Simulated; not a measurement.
# F3RbCa, PBE: a self-consistent calculation at fixed positions

Program: an electronic-structure code (development build), plane waves with its own PAW datasets. The cell is strained, with displaced atoms. It was generated, and needn't be a real material.

## Input

Lengths are in Å, energies in eV and positions fractional. Keys for the starting density, mixing and convergence are left out.

```yaml
crystal:
  lattice:
    - [4.387486, -0.014049, -0.017634]
    - [-0.014049, 4.333541, 0.035778]
    - [-0.017634, 0.035778, 4.256019]
  atoms:
    - { symbol: F, position: [0.048436, 0.555821, 0.520257] }
    - { symbol: F, position: [0.479205, 0.007555, 0.501557] }
    - { symbol: F, position: [0.479976, 0.496308, 0.98711] }
    - { symbol: Rb, position: [0.004249, 0.954206, 0.953511] }
    - { symbol: Ca, position: [0.519216, 0.573049, 0.477211] }
kpoints:
  mp_grid: { grid: [4, 4, 4], shift: [0.0, 0.0, 0.5] }
magnetization:
  spin_polarized: false
scf:
  occupations: { method: fermi_dirac }
  lower_state_search: "off"
hamiltonian:
  pseudopotentials: { kind: paw }
  xc: pbe
basis:
  ecutwfc: 420
```

## Result

- Free energy: -7517.1124 eV per cell, -1503.4225 eV per atom (its zero depends on the PAW datasets)
- Energy extrapolated to zero smearing: -7517.1124 eV per cell
- Valence electrons: 40
- k-points at the start of the run: 32
- Spin: not polarised

Electrons near each atom are the smooth valence density's integral over a sphere (radii in Å: F 0.96, Rb 1.40, Ca 1.40). The spheres may overlap, only waves up to 11 Å⁻¹ are summed, and the values aren't ionic charges.

| Atom | Electrons |
|---|---|
| F 1 | 6.75 |
| F 2 | 6.77 |
| F 3 | 6.74 |
| Rb 4 | 7.49 |
| Ca 5 | 9.15 |

Long-wave Fourier components of the smooth valence density, as the integral over the cell of the density times exp(-iG·r), in electrons:

| h k l | d, Å | Re | Im |
|---|---|---|---|
| 1 0 0 | 4.387 | -7.81 | -2.86 |
| 0 1 0 | 4.333 | -6.79 | 6.62 |
| 0 0 1 | 4.255 | -7.78 | 2.06 |
| 1 -1 0 | 3.093 | 4.07 | -0.10 |
| 1 1 0 | 3.073 | 4.52 | 1.74 |
| 1 0 -1 | 3.067 | 4.10 | -1.33 |
| 0 1 1 | 3.062 | 2.89 | -2.31 |
| 1 0 1 | 3.042 | 4.85 | 3.12 |
| 0 1 -1 | 3.011 | 3.23 | -3.98 |
| 1 -1 -1 | 2.523 | 12.7 | -0.84 |
| 1 1 1 | 2.499 | 11.6 | 1.70 |
| 1 1 -1 | 2.484 | 13.6 | 1.41 |
| 1 -1 1 | 2.481 | 13.4 | -0.95 |
| 2 0 0 | 2.194 | 18.6 | -1.45 |

This state isn't known to be the ground state.
